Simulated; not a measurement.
# Cl2O2Nd2, PBE with spin-orbit coupling: a self-consistent calculation at fixed positions

Program: an electronic-structure code (development build), plane waves with its own PAW datasets. The cell is a known structure type with other elements put in, at an estimated volume. It was generated, and needn't be a real material.

## Input

Lengths are in Å, energies in eV and positions fractional. Keys for the starting density, mixing and convergence are left out.

```yaml
crystal:
  lattice:
    - [4.084947, 0.0, 0.0]
    - [0.0, 4.084947, 0.0]
    - [0.0, 0.0, 6.923985]
  atoms:
    - { symbol: Cl, position: [0.0, 0.5, 0.635] }
    - { symbol: Cl, position: [0.5, 0.0, 0.365] }
    - { symbol: O, position: [0.0, 0.0, 0.0] }
    - { symbol: O, position: [0.5, 0.5, 0.0] }
    - { symbol: Nd, position: [0.0, 0.5, 0.18], spin: 3, spin_axis: [-0.18904, 0.81398, -0.54927] }
    - { symbol: Nd, position: [0.5, 0.0, 0.82], spin: 3, spin_axis: [-0.18904, 0.81398, -0.54927] }
kpoints:
  mp_grid: { grid: [5, 5, 3], shift: [0.0, 0.0, 0.0] }
magnetization:
  noncollinear: true
  spin_orbit: true
scf:
  occupations: { method: fermi_dirac, width: 0.0144 }
hamiltonian:
  pseudopotentials: { kind: paw_fr }
  xc: pbe
basis:
  ecutwfc: 420
```

## Result

- Free energy: -17983.0808 eV per cell, -2997.1801 eV per atom (its zero depends on the PAW datasets)
- Energy extrapolated to zero smearing: -17983.0808 eV per cell
- Valence electrons: 54
- k-points at the start of the run: 75 (the crystal's symmetry wasn't imposed)
- Spin: spinor wavefunctions
- Total spin moment of the cell: about (0.0, 5.7, -0.9) μB

Electrons near each atom are the smooth valence density's integral over a sphere (radii in Å: Cl 1.28, O 0.95, Nd 1.40). The spheres may overlap, only waves up to 11 Å⁻¹ are summed, and the values aren't ionic charges. The spin moments are the program's own, under a smooth weight round each atom that overlaps its neighbours', so an atom can show some of a neighbour's spin and they needn't add up to the total.

| Atom | Electrons | Spin moment (x, y, z), μB |
|---|---|---|
| Cl 1 | 6.24 | 0.00, -0.01, 0.00 |
| Cl 2 | 6.24 | 0.00, -0.01, 0.00 |
| O 3 | 5.67 | 0.00, 0.02, 0.00 |
| O 4 | 5.67 | 0.00, 0.02, 0.00 |
| Nd 5 | 11.46 | 0.09, 2.68, -0.42 |
| Nd 6 | 11.46 | -0.10, 2.68, -0.41 |

Long-wave Fourier components of the smooth valence density, as its integral over the cell times exp(-iG·r), in electrons:

| h k l | d, Å | Re | Im |
|---|---|---|---|
| 0 0 1 | 6.924 | 13.4 | 0.00 |
| 0 1 1 | 3.518 | 0.00 | 7.65 |
| 0 1 -1 | 3.518 | 0.00 | -7.65 |
| 1 0 1 | 3.518 | 0.00 | -7.65 |
| 1 0 -1 | 3.518 | 0.00 | 7.65 |
| 0 0 2 | 3.462 | -0.88 | 0.00 |
| 1 1 0 | 2.889 | -10.3 | 0.00 |
| 1 -1 0 | 2.889 | -10.3 | 0.00 |
| 1 1 1 | 2.666 | 7.48 | 0.00 |
| 1 1 -1 | 2.666 | 7.49 | -0.01 |
| 1 -1 1 | 2.666 | 7.49 | -0.01 |
| 1 -1 -1 | 2.666 | 7.48 | 0.00 |
| 0 1 2 | 2.641 | 0.00 | 14.2 |
| 0 1 -2 | 2.641 | 0.00 | -14.2 |

This state isn't known to be the ground state. An open f shell has many self-consistent states, and a run often ends in a higher one.
